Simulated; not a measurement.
# Te2K3, PBE: a self-consistent calculation at fixed positions

Program: an electronic-structure code (development build), plane waves with its own PAW datasets. The cell is a crystal's, with a point defect. It was generated, and needn't be a real material.

## Input

Lengths are in Å, energies in eV and positions fractional. Keys for the starting density, mixing and convergence are left out.

```yaml
crystal:
  lattice:
    - [-3.986401, -0.008238, 4.024396]
    - [3.979213, 0.00132, 4.017208]
    - [0.009558, 8.034513, -0.006919]
  atoms:
    - { symbol: Te, position: [0.023813, 0.008615, 0.029505] }
    - { symbol: Te, position: [0.493241, 0.515143, 0.453616] }
    - { symbol: K, position: [0.453149, 0.981636, 0.700576] }
    - { symbol: K, position: [0.008996, 0.533292, 0.805196] }
    - { symbol: K, position: [0.480089, 0.9638, 0.245392] }
kpoints:
  mp_grid: { grid: [3, 3, 3], shift: [0.5, 0.5, 0.5] }
magnetization:
  spin_polarized: false
scf:
  occupations: { method: fermi_dirac }
  lower_state_search: "off"
hamiltonian:
  pseudopotentials: { kind: paw }
  xc: pbe
basis:
  ecutwfc: 420
```

## Result

- Free energy: -18576.2276 eV per cell, -3715.2455 eV per atom (its zero depends on the PAW datasets)
- Energy extrapolated to zero smearing: -18576.0963 eV per cell
- Valence electrons: 59
- k-points at the start of the run: 14
- Spin: not polarised

Electrons near each atom are the smooth valence density's integral over a sphere (radii in Å: Te 1.40, K 1.40). The spheres may overlap, only waves up to 11 Å⁻¹ are summed, and the values aren't ionic charges.

| Atom | Electrons |
|---|---|
| Te 1 | 14.11 |
| Te 2 | 14.09 |
| K 3 | 7.83 |
| K 4 | 7.83 |
| K 5 | 7.88 |

Long-wave Fourier components of the smooth valence density, as its integral over the cell times exp(-iG·r), in electrons:

| h k l | d, Å | Re | Im |
|---|---|---|---|
| 0 0 1 | 8.034 | 0.89 | 0.03 |
| 1 0 0 | 5.664 | -7.02 | -6.07 |
| 0 1 0 | 5.654 | 7.23 | 4.53 |
| 1 0 -1 | 4.636 | 27.6 | -9.06 |
| 0 1 1 | 4.625 | 20.2 | -6.58 |
| 1 0 1 | 4.623 | 29.4 | 7.21 |
| 0 1 -1 | 4.623 | 20.8 | 3.47 |
| 1 1 0 | 4.021 | 5.55 | -5.98 |
| 0 0 2 | 4.017 | 4.61 | 2.20 |
| 1 -1 0 | 3.983 | 4.67 | -0.93 |
| 1 1 -1 | 3.598 | 1.44 | 9.46 |
| 1 1 1 | 3.593 | -2.16 | -10.3 |
| 1 -1 -1 | 3.572 | -2.68 | 7.56 |
| 1 -1 1 | 3.565 | 2.59 | -12.5 |

This state isn't known to be the ground state.
